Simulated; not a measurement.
# Bi2Pd4O8Li2, r2SCAN: a self-consistent calculation at fixed positions

Program: an electronic-structure code (development build), plane waves with its own PAW datasets. The cell matches entry 1000075 of the Crystallography Open Database, at 0.999 times its volume per atom.

## Input

Lengths are in Å, energies in eV and positions fractional. Keys for the starting density, mixing and convergence are left out.

```yaml
crystal:
  lattice:
    - [6.909019, 0.0, 0.0]
    - [0.0, 6.909019, 0.0]
    - [0.0, 0.0, 4.354515]
  atoms:
    - { symbol: Bi, position: [0.25, 0.25, 0.4956] }
    - { symbol: Bi, position: [0.75, 0.75, 0.5044] }
    - { symbol: Pd, position: [0.0, 0.0, 0.0] }
    - { symbol: Pd, position: [0.5, 0.0, 0.0] }
    - { symbol: Pd, position: [0.5, 0.5, 0.0] }
    - { symbol: Pd, position: [0.0, 0.5, 0.0] }
    - { symbol: O, position: [0.25, 0.9778, 0.235] }
    - { symbol: O, position: [0.5222, 0.25, 0.235] }
    - { symbol: O, position: [0.25, 0.5222, 0.235] }
    - { symbol: O, position: [0.9778, 0.25, 0.235] }
    - { symbol: O, position: [0.75, 0.0222, 0.765] }
    - { symbol: O, position: [0.0222, 0.75, 0.765] }
    - { symbol: O, position: [0.75, 0.4778, 0.765] }
    - { symbol: O, position: [0.4778, 0.75, 0.765] }
    - { symbol: Li, position: [0.75, 0.25, 0.5] }
    - { symbol: Li, position: [0.25, 0.75, 0.5] }
kpoints:
  mp_grid: { grid: [3, 3, 4], shift: [0.0, 0.0, 0.0] }
magnetization:
  spin_polarized: false
scf:
  occupations: { method: fermi_dirac, width: 0.0715 }
  lower_state_search: "off"
hamiltonian:
  pseudopotentials: { kind: paw }
  xc: r2scan
basis:
  ecutwfc: 500
```

## Result

- Free energy: -57721.5467 eV per cell, -3607.5967 eV per atom (its zero depends on the PAW datasets)
- Energy extrapolated to zero smearing: -57721.5465 eV per cell
- Valence electrons: 156
- k-points at the start of the run: 9
- Spin: not polarised

Electrons near each atom are the smooth valence density's integral over a sphere (radii in Å: Bi 1.40, Pd 1.40, O 0.95, Li 1.40). The spheres may overlap, only waves up to 11 Å⁻¹ are summed, and the values aren't ionic charges.

| Atom | Electrons |
|---|---|
| Bi 1 | 12.86 |
| Bi 2 | 12.86 |
| Pd 3 | 17.63 |
| Pd 4 | 17.63 |
| Pd 5 | 17.63 |
| Pd 6 | 17.63 |
| O 7 | 5.72 |
| O 8 | 5.72 |
| O 9 | 5.72 |
| O 10 | 5.72 |
| O 11 | 5.72 |
| O 12 | 5.72 |
| O 13 | 5.72 |
| O 14 | 5.72 |
| Li 15 | 3.71 |
| Li 16 | 3.71 |

Long-wave Fourier components of the smooth valence density, as its integral over the cell times exp(-iG·r), in electrons:

| h k l | d, Å | Re | Im |
|---|---|---|---|
| 1 1 0 | 4.885 | -11.7 | 0.00 |
| 1 -1 0 | 4.885 | 11.7 | 0.00 |
| 0 0 1 | 4.354 | 35.7 | 0.00 |
| 0 1 1 | 3.684 | -17.3 | 0.00 |
| 0 1 -1 | 3.684 | 17.3 | 0.00 |
| 1 0 1 | 3.684 | -17.3 | 0.00 |
| 1 0 -1 | 3.684 | 17.3 | 0.00 |
| 0 2 0 | 3.454 | 28.2 | 0.00 |
| 2 0 0 | 3.454 | 28.2 | 0.00 |
| 1 1 1 | 3.251 | 13.4 | 0.00 |
| 1 1 -1 | 3.251 | 13.4 | 0.00 |
| 1 -1 1 | 3.251 | -13.4 | 0.00 |
| 1 -1 -1 | 3.251 | -13.4 | 0.00 |
| 0 2 1 | 2.706 | 60.0 | 0.00 |

This state isn't known to be the ground state.
